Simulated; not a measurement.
# Ca4B4Tb2, PBE: a self-consistent calculation at fixed positions

Program: an electronic-structure code (development build), plane waves with its own PAW datasets. The cell is disordered. It was generated, and needn't be a real material.

## Input

Lengths are in Å, energies in eV and positions fractional. Keys for the starting density, mixing and convergence are left out.

```yaml
crystal:
  lattice:
    - [5.678557, -0.982542, -0.687335]
    - [0.94738, 5.077372, 0.542153]
    - [1.149853, -0.409329, 5.606916]
  atoms:
    - { symbol: Ca, position: [0.346045, 0.074034, 0.761184] }
    - { symbol: Ca, position: [0.947141, 0.235162, 0.507581] }
    - { symbol: Ca, position: [0.715811, 0.883434, 0.225195] }
    - { symbol: Ca, position: [0.211685, 0.872385, 0.234785] }
    - { symbol: B, position: [0.66653, 0.223849, 0.939348] }
    - { symbol: B, position: [0.55394, 0.554043, 0.8964] }
    - { symbol: B, position: [0.338871, 0.524443, 0.685706] }
    - { symbol: B, position: [0.584251, 0.744436, 0.613118] }
    - { symbol: Tb, position: [0.954255, 0.699639, 0.786244] }
    - { symbol: Tb, position: [0.451823, 0.368016, 0.297688] }
kpoints:
  mp_grid: { grid: [3, 4, 3], shift: [0.0, 0.0, 0.0] }
magnetization:
  spin_polarized: false
scf:
  occupations: { method: fermi_dirac }
  lower_state_search: "off"
hamiltonian:
  pseudopotentials: { kind: paw }
  xc: pbe
basis:
  ecutwfc: 420
```

## Result

- Free energy: -27760.2394 eV per cell, -2776.0239 eV per atom (its zero depends on the PAW datasets)
- Energy extrapolated to zero smearing: -27759.4563 eV per cell
- Valence electrons: 90
- k-points at the start of the run: 19
- Spin: not polarised

Electrons near each atom are the smooth valence density's integral over a sphere (radii in Å: Ca 1.40, B 1.15, Tb 1.40). The spheres may overlap, only waves up to 11 Å⁻¹ are summed, and the values aren't ionic charges.

| Atom | Electrons |
|---|---|
| Ca 1 | 8.95 |
| Ca 2 | 8.72 |
| Ca 3 | 8.96 |
| Ca 4 | 8.79 |
| B 5 | 2.69 |
| B 6 | 3.01 |
| B 7 | 2.93 |
| B 8 | 2.90 |
| Tb 9 | 17.17 |
| Tb 10 | 17.26 |

Long-wave Fourier components of the smooth valence density, as its integral over the cell times exp(-iG·r), in electrons:

| h k l | d, Å | Re | Im |
|---|---|---|---|
| 1 0 0 | 5.779 | -3.74 | -2.11 |
| 0 0 1 | 5.700 | -5.28 | -1.08 |
| 0 1 0 | 5.181 | -0.53 | 4.07 |
| 1 0 1 | 4.260 | -3.13 | 21.2 |
| 0 1 1 | 3.973 | -8.56 | 9.11 |
| 1 0 -1 | 3.882 | 1.71 | -16.3 |
| 1 -1 0 | 3.869 | 10.6 | -17.8 |
| 1 1 0 | 3.847 | -1.73 | 14.8 |
| 0 1 -1 | 3.709 | 13.1 | 11.9 |
| 1 1 1 | 3.370 | 0.56 | -10.7 |
| 1 -1 1 | 3.217 | 6.95 | -18.4 |
| 1 -1 -1 | 3.186 | -12.5 | 0.81 |
| 1 1 -1 | 3.034 | -7.80 | 19.9 |
| 2 0 0 | 2.889 | 11.7 | 14.3 |

This state isn't known to be the ground state.
